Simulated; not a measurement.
# Fe2Yb2Na2, a composed functional: a self-consistent calculation at fixed positions

Program: an electronic-structure code (development build), plane waves with its own PAW datasets. The cell is a known structure type with other elements put in, at an estimated volume. It was generated, and needn't be a real material.

## Input

Lengths are in Å, energies in eV and positions fractional. Keys for the starting density, mixing and convergence are left out.

```yaml
crystal:
  lattice:
    - [0.0, 4.00756718, 0.0]
    - [5.44419472, -2.00378359, 0.0]
    - [-1.24028279, 2.00378359, -5.46282593]
  atoms:
    - { symbol: Fe, position: [0.19929, 0.80653, 0.40795] }
    - { symbol: Fe, position: [0.80071, 0.19347, 0.59205] }
    - { symbol: Yb, position: [0.4405, 0.65864, 0.77764] }
    - { symbol: Yb, position: [0.5595, 0.34136, 0.22236] }
    - { symbol: Na, position: [0.15497, 0.11527, 0.80533] }
    - { symbol: Na, position: [0.84503, 0.88473, 0.19467] }
kpoints:
  mp_grid: { grid: [3, 2, 2], shift: [0, 0, 0] }
magnetization:
  spin_polarized: false
scf:
  occupations: { method: fermi_dirac, width: 0.0229 }
hamiltonian:
  pseudopotentials: { kind: paw }
  xc:
    exchange: hjs_pbesol
    correlation: pbesol
    exx: { coeff: 0.152, omega: 0.18 }
basis:
  ecutwfc: 420
```

## Result

The hybrid ran on the mesh above. Its free energy and density were then corrected to a 5×4×4 mesh, by adding the change that a PBEsol run showed between the two meshes.

- Free energy: -39242.2091 eV per cell, -6540.3682 eV per atom (its zero depends on the PAW datasets)
- Valence electrons: 98
- k-points at the start of the run: 8
- Spin: not polarised

Electrons near each atom are the smooth valence density's integral over a sphere (radii in Å: Fe 1.40, Yb 1.40, Na 1.40). The spheres may overlap, only waves up to 11 Å⁻¹ are summed, and the values aren't ionic charges.

| Atom | Electrons |
|---|---|
| Fe 1 | 15.41 |
| Fe 2 | 15.41 |
| Yb 3 | 22.11 |
| Yb 4 | 22.11 |
| Na 5 | 8.81 |
| Na 6 | 8.81 |

Long-wave Fourier components of the smooth valence density, as its integral over the cell times exp(-iG·r), in electrons:

| h k l | d, Å | Re | Im |
|---|---|---|---|
| 0 0 1 | 5.463 | -11.5 | 0.00 |
| 0 1 0 | 5.309 | -0.79 | 0.00 |
| 0 1 -1 | 4.314 | 1.28 | 0.00 |
| 1 0 0 | 3.635 | -18.0 | 0.00 |
| 1 -1 1 | 3.635 | -18.0 | 0.00 |
| 1 0 1 | 3.464 | 1.22 | 0.00 |
| 1 -1 0 | 3.464 | 1.19 | 0.00 |
| 0 1 1 | 3.445 | -14.9 | 0.00 |
| 0 0 2 | 2.731 | -30.5 | 0.00 |
| 1 0 -1 | 2.721 | -18.1 | 0.00 |
| 1 -1 2 | 2.721 | -18.1 | 0.00 |
| 0 1 -2 | 2.682 | 33.0 | 0.00 |
| 1 1 0 | 2.682 | 44.7 | 0.00 |
| 1 -2 1 | 2.682 | 44.7 | 0.00 |

This state isn't known to be the ground state.
